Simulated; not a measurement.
# F8Cs2Sb2, a composed functional: a self-consistent calculation at fixed positions

Program: an electronic-structure code (development build), plane waves with its own PAW datasets. The cell is a known structure type with other elements put in, then strained and with its atoms displaced. It was generated, and needn't be a real material.

## Input

Lengths are in Å, energies in eV and positions fractional. Keys for the starting density, mixing and convergence are left out.

```yaml
crystal:
  lattice:
    - [6.910293, -0.031856, -0.056958]
    - [-0.023529, 5.08955, -0.033051]
    - [-3.389021, -0.038132, 8.281261]
  atoms:
    - { symbol: F, position: [0.552916, 0.964455, 0.704425] }
    - { symbol: F, position: [0.449963, 0.44705, 0.296318] }
    - { symbol: Cs, position: [0.104427, 0.790189, 0.782186] }
    - { symbol: Cs, position: [0.899778, 0.296313, 0.218559] }
    - { symbol: F, position: [0.495245, 0.354511, 0.872195] }
    - { symbol: F, position: [0.509425, 0.863726, 0.13207] }
    - { symbol: Sb, position: [0.533112, 0.299823, 0.682878] }
    - { symbol: Sb, position: [0.466105, 0.794789, 0.314306] }
    - { symbol: F, position: [0.832436, 0.311225, 0.831461] }
    - { symbol: F, position: [0.152846, 0.819256, 0.169562] }
    - { symbol: F, position: [0.22892, 0.28456, 0.584366] }
    - { symbol: F, position: [0.76571, 0.781385, 0.415398] }
kpoints:
  mp_grid: { grid: [3, 4, 2], shift: [0.5, 0.0, 0.0] }
magnetization:
  spin_polarized: false
scf:
  occupations: { method: fermi_dirac, width: 0.0994 }
  lower_state_search: "off"
hamiltonian:
  pseudopotentials: { kind: paw }
  xc: { exchange: r2scan, correlation: pbe }
basis:
  ecutwfc: 500
```

## Result

- Free energy: -30854.1003 eV per cell, -2571.1750 eV per atom (its zero depends on the PAW datasets)
- Energy extrapolated to zero smearing: -30854.1003 eV per cell
- Valence electrons: 104
- k-points at the start of the run: 14
- Spin: not polarised

Electrons near each atom are the smooth valence density's integral over a sphere (radii in Å: F 0.96, Cs 1.40, Sb 1.40). The spheres may overlap, only waves up to 11 Å⁻¹ are summed, and the values aren't ionic charges.

| Atom | Electrons |
|---|---|
| F 1 | 6.91 |
| F 2 | 6.87 |
| Cs 3 | 6.68 |
| Cs 4 | 6.69 |
| F 5 | 6.84 |
| F 6 | 6.85 |
| Sb 7 | 14.34 |
| Sb 8 | 14.18 |
| F 9 | 6.79 |
| F 10 | 6.76 |
| F 11 | 6.80 |
| F 12 | 6.81 |

Long-wave Fourier components of the smooth valence density, as its integral over the cell times exp(-iG·r), in electrons:

| h k l | d, Å | Re | Im |
|---|---|---|---|
| 0 0 1 | 8.252 | -7.64 | -0.26 |
| 1 0 -1 | 6.375 | 12.7 | 0.50 |
| 1 0 0 | 6.373 | -31.5 | 0.46 |
| 0 1 0 | 5.089 | 0.08 | -0.87 |
| 0 1 -1 | 4.357 | -29.4 | 3.40 |
| 0 1 1 | 4.307 | 30.4 | -3.44 |
| 1 0 -2 | 4.305 | 26.3 | 0.38 |
| 1 0 1 | 4.303 | 2.51 | -0.01 |
| 0 0 2 | 4.126 | -34.8 | -0.09 |
| 1 -1 0 | 4.003 | -5.65 | -1.38 |
| 1 -1 -1 | 3.984 | -37.1 | -4.54 |
| 1 1 -1 | 3.971 | 37.4 | -5.20 |
| 1 1 0 | 3.951 | 5.67 | 0.49 |
| 2 0 -1 | 3.455 | -6.62 | 1.16 |

This state isn't known to be the ground state.
